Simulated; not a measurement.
# Se4Cu6K2, PBE: a self-consistent calculation at fixed positions

Program: an electronic-structure code (development build), plane waves with its own PAW datasets. The cell is a known structure type with other elements put in, at an estimated volume. It was generated, and needn't be a real material.

## Input

Lengths are in Å, energies in eV and positions fractional. Keys for the starting density, mixing and convergence are left out.

```yaml
crystal:
  lattice:
    - [0.0, 4.094161, 0.0]
    - [7.843646, -2.04708, 0.0]
    - [3.074759, 0.0, -7.664147]
  atoms:
    - { symbol: Se, position: [0.5213, 0.0426, 0.7577] }
    - { symbol: Se, position: [0.4787, 0.9574, 0.2423] }
    - { symbol: Cu, position: [0.5843, 0.1686, 0.3976] }
    - { symbol: Cu, position: [0.4157, 0.8314, 0.6024] }
    - { symbol: Se, position: [0.7983, 0.5966, 0.6939] }
    - { symbol: Se, position: [0.2017, 0.4034, 0.3061] }
    - { symbol: K, position: [0.1336, 0.2672, 0.9554] }
    - { symbol: K, position: [0.8664, 0.7328, 0.0446] }
    - { symbol: Cu, position: [0.9304, 0.8608, 0.4136] }
    - { symbol: Cu, position: [0.0696, 0.1392, 0.5864] }
    - { symbol: Cu, position: [0.6959, 0.3918, 0.5289] }
    - { symbol: Cu, position: [0.3041, 0.6082, 0.4711] }
kpoints:
  mp_grid: { grid: [5, 3, 3], shift: [0.0, 0.5, 0.0] }
magnetization:
  spin_polarized: false
scf:
  occupations: { method: fermi_dirac }
  lower_state_search: "off"
hamiltonian:
  pseudopotentials: { kind: paw }
  xc: pbe
basis:
  ecutwfc: 420
```

## Result

- Free energy: -64707.8184 eV per cell, -5392.3182 eV per atom (its zero depends on the PAW datasets)
- Energy extrapolated to zero smearing: -64707.8105 eV per cell
- Valence electrons: 196
- k-points at the start of the run: 23
- Spin: not polarised

Electrons near each atom are the smooth valence density's integral over a sphere (radii in Å: Se 1.40, Cu 1.40, K 1.40). The spheres may overlap, only waves up to 11 Å⁻¹ are summed, and the values aren't ionic charges.

| Atom | Electrons |
|---|---|
| Se 1 | 15.14 |
| Se 2 | 15.14 |
| Cu 3 | 18.66 |
| Cu 4 | 18.66 |
| Se 5 | 15.06 |
| Se 6 | 15.06 |
| K 7 | 7.81 |
| K 8 | 7.81 |
| Cu 9 | 18.66 |
| Cu 10 | 18.66 |
| Cu 11 | 18.56 |
| Cu 12 | 18.56 |

Long-wave Fourier components of the smooth valence density, as its integral over the cell times exp(-iG·r), in electrons:

| h k l | d, Å | Re | Im |
|---|---|---|---|
| 0 0 1 | 7.664 | -89.3 | 0.00 |
| 0 1 0 | 7.280 | 15.3 | 0.00 |
| 0 1 1 | 6.660 | -2.34 | 0.00 |
| 0 1 -1 | 4.506 | 5.60 | 0.00 |
| 0 1 2 | 4.073 | -4.51 | 0.00 |
| 1 0 0 | 3.941 | -18.6 | 0.00 |
| 1 -1 0 | 3.941 | -18.6 | 0.00 |
| 0 2 1 | 3.898 | 26.5 | 0.00 |
| 0 0 2 | 3.832 | 20.0 | 0.00 |
| 1 0 1 | 3.658 | -0.11 | 0.00 |
| 1 -1 -1 | 3.658 | -0.11 | 0.00 |
| 0 2 0 | 3.640 | 2.69 | 0.00 |
| 1 0 -1 | 3.370 | 22.0 | 0.00 |
| 1 -1 1 | 3.370 | 22.0 | 0.00 |

This state isn't known to be the ground state.
